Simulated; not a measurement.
# S4Nb2Sn2, PBE: a self-consistent calculation at fixed positions

Program: an electronic-structure code (development build), plane waves with its own PAW datasets. The cell is strained, with displaced atoms. It was generated, and needn't be a real material.

## Input

Lengths are in Å, energies in eV and positions fractional. Keys for the starting density, mixing and convergence are left out.

```yaml
crystal:
  lattice:
    - [3.372094, 0.012791, 0.001483]
    - [-1.67497, 2.913452, 0.015315]
    - [0.007749, 0.096888, 17.511799]
  atoms:
    - { symbol: S, position: [0.007942, 0.00331, 0.156862] }
    - { symbol: S, position: [0.004547, 0.993398, 0.663989] }
    - { symbol: S, position: [0.99917, 0.999364, 0.339847] }
    - { symbol: S, position: [0.987619, 0.001753, 0.83892] }
    - { symbol: Nb, position: [0.336595, 0.659806, 0.248267] }
    - { symbol: Nb, position: [0.65805, 0.320547, 0.747635] }
    - { symbol: Sn, position: [0.976997, 0.976488, 0.003793] }
    - { symbol: Sn, position: [0.008156, 0.996846, 0.50132] }
kpoints:
  mp_grid: { grid: [6, 6, 1], shift: [0.0, 0.0, 0.5] }
magnetization:
  spin_polarized: false
scf:
  occupations: { method: fermi_dirac }
  lower_state_search: "off"
hamiltonian:
  pseudopotentials: { kind: paw }
  xc: pbe
basis:
  ecutwfc: 420
```

## Result

- Free energy: -24768.4054 eV per cell, -3096.0507 eV per atom (its zero depends on the PAW datasets)
- Energy extrapolated to zero smearing: -24768.3538 eV per cell
- Valence electrons: 78
- k-points at the start of the run: 20
- Spin: not polarised

Electrons near each atom are the smooth valence density's integral over a sphere (radii in Å: S 1.32, Nb 1.40, Sn 1.40). The spheres may overlap, only waves up to 11 Å⁻¹ are summed, and the values aren't ionic charges.

| Atom | Electrons |
|---|---|
| S 1 | 5.46 |
| S 2 | 5.55 |
| S 3 | 5.43 |
| S 4 | 5.43 |
| Nb 5 | 11.38 |
| Nb 6 | 11.51 |
| Sn 7 | 12.08 |
| Sn 8 | 12.06 |

Long-wave Fourier components of the smooth valence density, as the integral over the cell of the density times exp(-iG·r), in electrons:

| h k l | d, Å | Re | Im |
|---|---|---|---|
| 0 0 1 | 17.511 | 0.14 | -0.05 |
| 0 0 2 | 8.755 | -7.39 | -1.43 |
| 0 0 3 | 5.837 | 0.16 | -1.27 |
| 0 0 4 | 4.378 | 29.1 | -0.44 |
| 0 0 5 | 3.502 | -0.82 | -0.42 |
| 1 0 0 | 2.930 | 18.7 | 0.64 |
| 0 1 0 | 2.920 | 19.3 | 0.94 |
| 0 0 6 | 2.918 | 12.7 | -2.52 |
| 1 -1 0 | 2.911 | 19.3 | -0.34 |
| 1 0 1 | 2.893 | -11.1 | 1.21 |
| 1 0 -1 | 2.887 | 11.1 | 1.67 |
| 0 1 1 | 2.885 | 11.2 | 1.70 |
| 0 1 -1 | 2.875 | -11.2 | 0.39 |
| 1 -1 -1 | 2.873 | -11.0 | 1.39 |

This state isn't known to be the ground state.
